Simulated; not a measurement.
# Au6Sn6Rb2, revPBE: a self-consistent calculation at fixed positions

Program: an electronic-structure code (development build), plane waves with its own PAW datasets. The cell is a known structure type with other elements put in, at an estimated volume. It was generated, and needn't be a real material.

## Input

Lengths are in Å, energies in eV and positions fractional. Keys for the starting density, mixing and convergence are left out.

```yaml
crystal:
  lattice:
    - [4.797476, 0.0, 0.0]
    - [0.0, 7.882273, 0.0]
    - [0.0, 0.0, 9.541124]
  atoms:
    - { symbol: Au, position: [0.25, 0.25, 0.07099] }
    - { symbol: Au, position: [0.75, 0.75, 0.92901] }
    - { symbol: Au, position: [0.25, 0.53952, 0.5809] }
    - { symbol: Au, position: [0.25, 0.96048, 0.5809] }
    - { symbol: Au, position: [0.75, 0.46048, 0.4191] }
    - { symbol: Au, position: [0.75, 0.03952, 0.4191] }
    - { symbol: Sn, position: [0.25, 0.25, 0.386] }
    - { symbol: Sn, position: [0.75, 0.75, 0.614] }
    - { symbol: Sn, position: [0.25, 0.5466, 0.87845] }
    - { symbol: Sn, position: [0.25, 0.9534, 0.87845] }
    - { symbol: Sn, position: [0.75, 0.4534, 0.12155] }
    - { symbol: Sn, position: [0.75, 0.0466, 0.12155] }
    - { symbol: Rb, position: [0.25, 0.75, 0.2598] }
    - { symbol: Rb, position: [0.75, 0.25, 0.7402] }
kpoints:
  mp_grid: { grid: [4, 3, 2], shift: [0.0, 0.5, 0.5] }
magnetization:
  spin_polarized: false
scf:
  occupations: { method: fermi_dirac }
  lower_state_search: "off"
hamiltonian:
  pseudopotentials: { kind: paw }
  xc: revpbe
basis:
  ecutwfc: 420
```

## Result

- Free energy: -121686.3654 eV per cell, -8691.8832 eV per atom (its zero depends on the PAW datasets)
- Energy extrapolated to zero smearing: -121686.2946 eV per cell
- Valence electrons: 216
- k-points at the start of the run: 6
- Spin: not polarised

Electrons near each atom are the smooth valence density's integral over a sphere (radii in Å: Au 1.40, Sn 1.40, Rb 1.40). The spheres may overlap, only waves up to 11 Å⁻¹ are summed, and the values aren't ionic charges.

| Atom | Electrons |
|---|---|
| Au 1 | 17.83 |
| Au 2 | 17.83 |
| Au 3 | 17.82 |
| Au 4 | 17.82 |
| Au 5 | 17.82 |
| Au 6 | 17.82 |
| Sn 7 | 12.13 |
| Sn 8 | 12.13 |
| Sn 9 | 12.16 |
| Sn 10 | 12.16 |
| Sn 11 | 12.16 |
| Sn 12 | 12.16 |
| Rb 13 | 7.50 |
| Rb 14 | 7.50 |

Long-wave Fourier components of the smooth valence density, as its integral over the cell times exp(-iG·r), in electrons:

| h k l | d, Å | Re | Im |
|---|---|---|---|
| 0 0 1 | 9.541 | -13.4 | 0.00 |
| 0 1 1 | 6.077 | -33.4 | 0.00 |
| 0 1 -1 | 6.077 | 33.4 | 0.00 |
| 0 0 2 | 4.771 | 44.5 | 0.00 |
| 1 0 1 | 4.286 | 19.5 | 0.00 |
| 1 0 -1 | 4.286 | -19.5 | 0.00 |
| 1 1 0 | 4.098 | -12.0 | 0.00 |
| 1 -1 0 | 4.098 | 12.0 | 0.00 |
| 0 1 2 | 4.081 | -3.52 | 0.00 |
| 0 1 -2 | 4.081 | 3.52 | 0.00 |
| 0 2 0 | 3.941 | 23.9 | 0.00 |
| 1 1 1 | 3.765 | -15.1 | 0.00 |
| 1 1 -1 | 3.765 | -15.1 | 0.00 |
| 1 -1 1 | 3.765 | 15.1 | 0.00 |

This state isn't known to be the ground state.
